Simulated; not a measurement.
# CsSbF6, r2SCAN: a self-consistent calculation at fixed positions

Program: an electronic-structure code (development build), plane waves with its own PAW datasets. The cell is strained, with displaced atoms. It was generated, and needn't be a real material.

## Input

Lengths are in Å, energies in eV and positions fractional. Keys for the starting density, mixing and convergence are left out.

```yaml
crystal:
  lattice:
    - [4.100079, 2.252328, 3.027109]
    - [-3.982005, 2.202256, 2.899141]
    - [0.015674, -4.270473, 2.810571]
  atoms:
    - { symbol: Cs, position: [0.478544, 0.472698, 0.512934] }
    - { symbol: Sb, position: [0.006181, 0.99472, 0.019511] }
    - { symbol: F, position: [0.203225, 0.293584, 0.911966] }
    - { symbol: F, position: [0.916475, 0.219279, 0.291737] }
    - { symbol: F, position: [0.239304, 0.939054, 0.184007] }
    - { symbol: F, position: [0.789813, 0.702577, 0.061362] }
    - { symbol: F, position: [0.095091, 0.811225, 0.714117] }
    - { symbol: F, position: [0.705529, 0.091212, 0.787319] }
kpoints:
  mp_grid: { grid: [3, 4, 4], shift: [0.5, 0.0, 0.5] }
magnetization:
  spin_polarized: false
scf:
  occupations: { method: gaussian, width: 0.0422 }
  lower_state_search: "off"
hamiltonian:
  pseudopotentials: { kind: paw }
  xc: r2scan
basis:
  ecutwfc: 500
```

## Result

- Free energy: -17045.7035 eV per cell, -2130.7129 eV per atom (its zero depends on the PAW datasets)
- Energy extrapolated to zero smearing: -17045.7035 eV per cell
- Valence electrons: 66
- k-points at the start of the run: 24
- Spin: not polarised

Electrons near each atom are the smooth valence density's integral over a sphere (radii in Å: Cs 1.40, Sb 1.40, F 0.96). The spheres may overlap, only waves up to 11 Å⁻¹ are summed, and the values aren't ionic charges.

| Atom | Electrons |
|---|---|
| Cs 1 | 6.69 |
| Sb 2 | 14.99 |
| F 3 | 6.75 |
| F 4 | 6.75 |
| F 5 | 7.05 |
| F 6 | 6.74 |
| F 7 | 6.76 |
| F 8 | 6.68 |

Long-wave Fourier components of the smooth valence density, as its integral over the cell times exp(-iG·r), in electrons:

| h k l | d, Å | Re | Im |
|---|---|---|---|
| 1 0 0 | 5.547 | 19.1 | -1.78 |
| 0 1 0 | 5.368 | 17.4 | -2.25 |
| 0 0 1 | 5.102 | 18.2 | 0.63 |
| 1 -1 0 | 4.039 | 15.7 | -2.73 |
| 1 0 -1 | 3.834 | 14.3 | 3.01 |
| 0 1 -1 | 3.797 | 14.5 | 2.64 |
| 1 1 0 | 3.698 | 15.2 | 0.00 |
| 1 0 1 | 3.681 | 14.5 | -3.73 |
| 0 1 1 | 3.607 | 12.7 | 1.07 |
| 1 -1 1 | 3.180 | 12.4 | -4.24 |
| 1 -1 -1 | 3.154 | 13.8 | -0.03 |
| 1 1 -1 | 3.088 | 12.1 | -0.36 |
| 1 1 1 | 2.909 | -21.0 | -2.91 |
| 2 0 0 | 2.773 | -3.60 | -4.22 |

This state isn't known to be the ground state.
